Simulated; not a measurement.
# Li2S2H2N, r2SCANh: a self-consistent calculation at fixed positions

Program: an electronic-structure code (development build), plane waves with its own PAW datasets. The cell is a crystal's, with a point defect. It was generated, and needn't be a real material.

## Input

Lengths are in Å, energies in eV and positions fractional. Keys for the starting density, mixing and convergence are left out.

```yaml
crystal:
  lattice:
    - [-6.108771, 0.07122, 0.027633]
    - [0.02012, -3.097731, 2.991008]
    - [-0.044871, 2.850709, 2.739345]
  atoms:
    - { symbol: Li, position: [0.511406, 0.507249, 0.519819] }
    - { symbol: Li, position: [0.003793, 0.487509, 0.505964] }
    - { symbol: S, position: [0.24645, 0.480588, 0.997385] }
    - { symbol: S, position: [0.749447, 0.998262, 0.469277] }
    - { symbol: H, position: [0.752147, 0.981032, 0.147155] }
    - { symbol: H, position: [0.256273, 0.126548, 0.975969] }
    - { symbol: "N", position: [0.532147, 0.050156, 0.980047] }
kpoints:
  mp_grid: { grid: [2, 3, 3], shift: [0, 0, 0] }
magnetization:
  spin_polarized: false
scf:
  occupations: { method: cold, width: 0.0261 }
hamiltonian:
  pseudopotentials: { kind: paw }
  xc: r2scanh
basis:
  ecutwfc: 500
```

## Result

The hybrid ran on the mesh above. Its free energy and density were then corrected to a 3×4×5 mesh, by adding the change that an r2SCAN run showed between the two meshes.

- Free energy: -2635.8703 eV per cell, -376.5529 eV per atom (its zero depends on the PAW datasets)
- Valence electrons: 25
- k-points at the start of the run: 10
- Spin: not polarised

Electrons near each atom are the smooth valence density's integral over a sphere (radii in Å: Li 1.40, S 1.32, H 0.66, N 1.02). The spheres may overlap, only waves up to 11 Å⁻¹ are summed, and the values aren't ionic charges.

| Atom | Electrons |
|---|---|
| Li 1 | 2.61 |
| Li 2 | 2.65 |
| S 3 | 5.36 |
| S 4 | 5.52 |
| H 5 | 0.85 |
| H 6 | 0.61 |
| N 7 | 4.34 |

Long-wave Fourier components of the smooth valence density, as its integral over the cell times exp(-iG·r), in electrons:

| h k l | d, Å | Re | Im |
|---|---|---|---|
| 1 0 0 | 6.107 | -4.42 | 0.98 |
| 0 1 0 | 4.303 | 0.68 | -2.27 |
| 0 0 1 | 3.950 | 1.01 | -0.34 |
| 1 -1 0 | 3.533 | -2.77 | 6.69 |
| 1 1 0 | 3.503 | -4.25 | 8.23 |
| 1 0 1 | 3.351 | -2.31 | -6.37 |
| 1 0 -1 | 3.283 | -4.58 | -5.00 |
| 2 0 0 | 3.054 | 0.23 | -1.79 |
| 0 1 -1 | 2.965 | 2.13 | -0.78 |
| 0 1 1 | 2.857 | 2.61 | -2.54 |
| 1 -1 1 | 2.692 | -1.48 | -0.72 |
| 1 1 -1 | 2.644 | -3.84 | 1.83 |
| 1 1 1 | 2.598 | -2.32 | 1.50 |
| 1 -1 -1 | 2.578 | -3.02 | -0.26 |

This state isn't known to be the ground state.
